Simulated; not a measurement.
# Zn18Ge9La6, r2SCAN: a self-consistent calculation at fixed positions

Program: an electronic-structure code (development build), plane waves with its own PAW datasets. The cell is a slab in vacuum. It was generated, and needn't be a real material.

## Input

Lengths are in Å, energies in eV and positions fractional. Keys for the starting density, mixing and convergence are left out.

```yaml
crystal:
  lattice:
    - [7.450946, 0.0, 0.0]
    - [-0.068396, -4.168653, 0.0]
    - [0.0, 0.0, 32.69491]
  atoms:
    - { symbol: Zn, position: [0.144759, 0.005171, 0.018414] }
    - { symbol: Zn, position: [0.644506, 0.017525, 0.226281] }
    - { symbol: Zn, position: [0.154106, 0.02417, 0.431135] }
    - { symbol: Zn, position: [0.370964, 0.014865, 0.18845] }
    - { symbol: Zn, position: [0.870961, 0.021078, 0.391702] }
    - { symbol: Zn, position: [0.36872, 0.039229, 0.598035] }
    - { symbol: Zn, position: [0.86483, 0.000863, 0.057934] }
    - { symbol: Zn, position: [0.368304, 0.025983, 0.264551] }
    - { symbol: Zn, position: [0.877996, 0.014399, 0.46893] }
    - { symbol: Ge, position: [0.327405, 0.508881, 0.018718] }
    - { symbol: Ge, position: [0.834293, 0.518852, 0.225721] }
    - { symbol: Ge, position: [0.349741, 0.527627, 0.431724] }
    - { symbol: Ge, position: [0.269207, 0.50756, 0.147468] }
    - { symbol: Ge, position: [0.774283, 0.520575, 0.353533] }
    - { symbol: Ge, position: [0.284001, 0.532202, 0.559904] }
    - { symbol: Ge, position: [0.757582, 0.514693, 0.097114] }
    - { symbol: Ge, position: [0.274126, 0.517992, 0.305513] }
    - { symbol: Ge, position: [0.775315, 0.560211, 0.507405] }
    - { symbol: La, position: [0.943971, 0.99994, 0.15508] }
    - { symbol: La, position: [0.462931, 0.005445, 0.362342] }
    - { symbol: La, position: [0.973083, 0.038386, 0.569917] }
    - { symbol: La, position: [0.455017, 0.993358, 0.085062] }
    - { symbol: La, position: [0.961221, 0.018379, 0.295595] }
    - { symbol: La, position: [0.462702, 0.033039, 0.499737] }
    - { symbol: Zn, position: [0.66654, 0.511551, 0.019699] }
    - { symbol: Zn, position: [0.169416, 0.522369, 0.223851] }
    - { symbol: Zn, position: [0.670378, 0.540037, 0.432204] }
    - { symbol: Zn, position: [0.102421, 0.505587, 0.078985] }
    - { symbol: Zn, position: [0.609659, 0.507486, 0.286027] }
    - { symbol: Zn, position: [0.114481, 0.525894, 0.48995] }
    - { symbol: Zn, position: [0.604346, 0.51396, 0.164645] }
    - { symbol: Zn, position: [0.099418, 0.52333, 0.371739] }
    - { symbol: Zn, position: [0.611388, 0.557681, 0.577352] }
kpoints:
  mp_grid: { grid: [3, 4, 1], shift: [0.5, 0.0, 0.0] }
magnetization:
  spin_polarized: false
scf:
  occupations: { method: fermi_dirac, width: 0.1322 }
  lower_state_search: "off"
hamiltonian:
  pseudopotentials: { kind: paw }
  xc: r2scan
basis:
  ecutwfc: 500
```

## Result

- Free energy: -136187.5642 eV per cell, -4126.8959 eV per atom (its zero depends on the PAW datasets)
- Energy extrapolated to zero smearing: -136187.3174 eV per cell
- Valence electrons: 408
- k-points at the start of the run: 7
- Spin: not polarised

Electrons near each atom are the smooth valence density's integral over a sphere (radii in Å: Zn 1.40, Ge 1.40, La 1.40). The spheres may overlap, only waves up to 11 Å⁻¹ are summed, and the values aren't ionic charges.

| Atom | Electrons |
|---|---|
| Zn 1 | 11.26 |
| Zn 2 | 11.53 |
| Zn 3 | 11.50 |
| Zn 4 | 11.45 |
| Zn 5 | 11.49 |
| Zn 6 | 11.17 |
| Zn 7 | 11.37 |
| Zn 8 | 11.48 |
| Zn 9 | 11.47 |
| Ge 10 | 13.05 |
| Ge 11 | 13.23 |
| Ge 12 | 13.24 |
| Ge 13 | 13.19 |
| Ge 14 | 13.26 |
| Ge 15 | 13.19 |
| Ge 16 | 13.24 |
| Ge 17 | 13.20 |
| Ge 18 | 13.19 |
| La 19 | 8.23 |
| La 20 | 8.23 |
| La 21 | 8.14 |
| La 22 | 8.25 |
| La 23 | 8.23 |
| La 24 | 8.25 |
| Zn 25 | 11.06 |
| Zn 26 | 11.24 |
| Zn 27 | 11.34 |
| Zn 28 | 11.31 |
| Zn 29 | 11.34 |
| Zn 30 | 11.30 |
| Zn 31 | 11.34 |
| Zn 32 | 11.33 |
| Zn 33 | 11.21 |

Long-wave Fourier components of the smooth valence density, as its integral over the cell times exp(-iG·r), in electrons:

| h k l | d, Å | Re | Im |
|---|---|---|---|
| 0 0 1 | 32.695 | -59.7 | -185 |
| 0 0 2 | 16.348 | 57.8 | -38.3 |
| 0 0 3 | 10.898 | -20.7 | -19.9 |
| 0 0 4 | 8.174 | 23.0 | -35.9 |
| 1 0 0 | 7.450 | -7.63 | -9.85 |
| 1 0 1 | 7.264 | 3.16 | -0.97 |
| 1 0 -1 | 7.264 | -6.74 | -0.74 |
| 1 0 2 | 6.779 | 9.11 | 13.8 |
| 1 0 -2 | 6.779 | 24.0 | -21.0 |
| 0 0 5 | 6.539 | 32.5 | -24.9 |
| 1 0 3 | 6.150 | 13.8 | -40.7 |
| 1 0 -3 | 6.150 | -13.7 | 25.1 |
| 1 0 4 | 5.506 | -3.31 | -0.53 |
| 1 0 -4 | 5.506 | -0.99 | -4.10 |

This state isn't known to be the ground state.
